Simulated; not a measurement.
# Os2As4, PBEsol: a self-consistent calculation at fixed positions

Program: an electronic-structure code (development build), plane waves with its own PAW datasets. The cell is a known structure type with other elements put in, at an estimated volume. It was generated, and needn't be a real material.

## Input

Lengths are in Å, energies in eV and positions fractional. Keys for the starting density, mixing and convergence are left out.

```yaml
crystal:
  lattice:
    - [5.362709, 0.0, 0.0]
    - [0.0, 6.195335, 0.0]
    - [0.0, 0.0, 3.063124]
  atoms:
    - { symbol: Os, position: [0.0, 0.0, 0.0] }
    - { symbol: Os, position: [0.5, 0.5, 0.5] }
    - { symbol: As, position: [0.1614, 0.3725, 0.0] }
    - { symbol: As, position: [0.8386, 0.6275, 0.0] }
    - { symbol: As, position: [0.6614, 0.1275, 0.5] }
    - { symbol: As, position: [0.3386, 0.8725, 0.5] }
kpoints:
  mp_grid: { grid: [4, 3, 6], shift: [0.5, 0.5, 0.0] }
magnetization:
  spin_polarized: false
scf:
  occupations: { method: fermi_dirac }
  lower_state_search: "off"
hamiltonian:
  pseudopotentials: { kind: paw }
  xc: pbesol
basis:
  ecutwfc: 420
```

## Result

- Free energy: -41755.4132 eV per cell, -6959.2355 eV per atom (its zero depends on the PAW datasets)
- Energy extrapolated to zero smearing: -41755.4108 eV per cell
- Valence electrons: 92
- k-points at the start of the run: 16
- Spin: not polarised

Electrons near each atom are the smooth valence density's integral over a sphere (radii in Å: Os 1.40, As 1.40). The spheres may overlap, only waves up to 11 Å⁻¹ are summed, and the values aren't ionic charges.

| Atom | Electrons |
|---|---|
| Os 1 | 15.07 |
| Os 2 | 15.07 |
| As 3 | 14.40 |
| As 4 | 14.40 |
| As 5 | 14.40 |
| As 6 | 14.40 |

Long-wave Fourier components of the smooth valence density, as its integral over the cell times exp(-iG·r), in electrons:

| h k l | d, Å | Re | Im |
|---|---|---|---|
| 1 1 0 | 4.055 | 5.88 | 0.00 |
| 1 -1 0 | 4.055 | 5.88 | 0.00 |
| 0 2 0 | 3.098 | 17.3 | 0.00 |
| 0 1 1 | 2.746 | -9.72 | 0.00 |
| 0 1 -1 | 2.746 | -9.72 | 0.00 |
| 1 2 0 | 2.682 | 31.3 | 0.00 |
| 1 -2 0 | 2.682 | -31.3 | 0.00 |
| 2 0 0 | 2.681 | -0.47 | 0.00 |
| 1 0 1 | 2.660 | 35.5 | 0.00 |
| 1 0 -1 | 2.660 | 35.5 | 0.00 |
| 2 1 0 | 2.461 | -22.3 | 0.00 |
| 2 -1 0 | 2.461 | 22.3 | 0.00 |
| 1 1 1 | 2.444 | -21.0 | 0.00 |
| 1 1 -1 | 2.444 | -21.0 | 0.00 |

This state isn't known to be the ground state.
